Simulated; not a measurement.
# Be2Nb2Pb2, PBE: a self-consistent calculation at fixed positions

Program: an electronic-structure code (development build), plane waves with its own PAW datasets. The cell is a known structure type with other elements put in, then strained and with its atoms displaced. It was generated, and needn't be a real material.

## Input

Lengths are in Å, energies in eV and positions fractional. Keys for the starting density, mixing and convergence are left out.

```yaml
crystal:
  lattice:
    - [4.592949, -0.055313, -0.090531]
    - [-2.344377, 3.782229, 0.062352]
    - [-0.146868, 0.032008, 7.15846]
  atoms:
    - { symbol: Be, position: [0.352318, 0.681645, 0.984569] }
    - { symbol: Be, position: [0.649483, 0.300659, 0.478214] }
    - { symbol: Nb, position: [0.98628, 0.006643, 0.157839] }
    - { symbol: Nb, position: [0.997034, 0.998273, 0.646519] }
    - { symbol: Pb, position: [0.296548, 0.670787, 0.388303] }
    - { symbol: Pb, position: [0.652741, 0.334978, 0.887211] }
kpoints:
  mp_grid: { grid: [5, 5, 3], shift: [0.5, 0.5, 0.5] }
magnetization:
  spin_polarized: false
scf:
  occupations: { method: fermi_dirac }
  lower_state_search: "off"
hamiltonian:
  pseudopotentials: { kind: paw }
  xc: pbe
basis:
  ecutwfc: 420
```

## Result

- Free energy: -33098.6566 eV per cell, -5516.4428 eV per atom (its zero depends on the PAW datasets)
- Energy extrapolated to zero smearing: -33098.5649 eV per cell
- Valence electrons: 58
- k-points at the start of the run: 38
- Spin: not polarised

Electrons near each atom are the smooth valence density's integral over a sphere (radii in Å: Be 1.31, Nb 1.40, Pb 1.40). The spheres may overlap, only waves up to 11 Å⁻¹ are summed, and the values aren't ionic charges.

| Atom | Electrons |
|---|---|
| Be 1 | 1.65 |
| Be 2 | 1.70 |
| Nb 3 | 11.08 |
| Nb 4 | 11.08 |
| Pb 5 | 12.20 |
| Pb 6 | 12.16 |

Long-wave Fourier components of the smooth valence density, as its integral over the cell times exp(-iG·r), in electrons:

| h k l | d, Å | Re | Im |
|---|---|---|---|
| 0 0 1 | 7.154 | -0.72 | -0.47 |
| 1 -1 0 | 3.959 | 5.69 | -0.65 |
| 1 0 0 | 3.873 | 7.87 | -0.38 |
| 0 1 0 | 3.754 | 7.02 | -0.14 |
| 0 0 2 | 3.577 | -0.87 | 2.61 |
| 1 -1 -1 | 3.522 | -8.29 | -10.2 |
| 1 0 -1 | 3.449 | 6.93 | 12.5 |
| 1 -1 1 | 3.408 | 11.1 | -7.35 |
| 1 0 1 | 3.365 | -11.4 | 8.62 |
| 0 1 1 | 3.335 | 8.18 | -10.4 |
| 0 1 -1 | 3.313 | -9.56 | -9.38 |
| 1 -1 -2 | 2.707 | -7.62 | 18.1 |
| 1 0 -2 | 2.667 | -6.59 | 16.1 |
| 1 -1 2 | 2.604 | -3.18 | -17.9 |

This state isn't known to be the ground state.
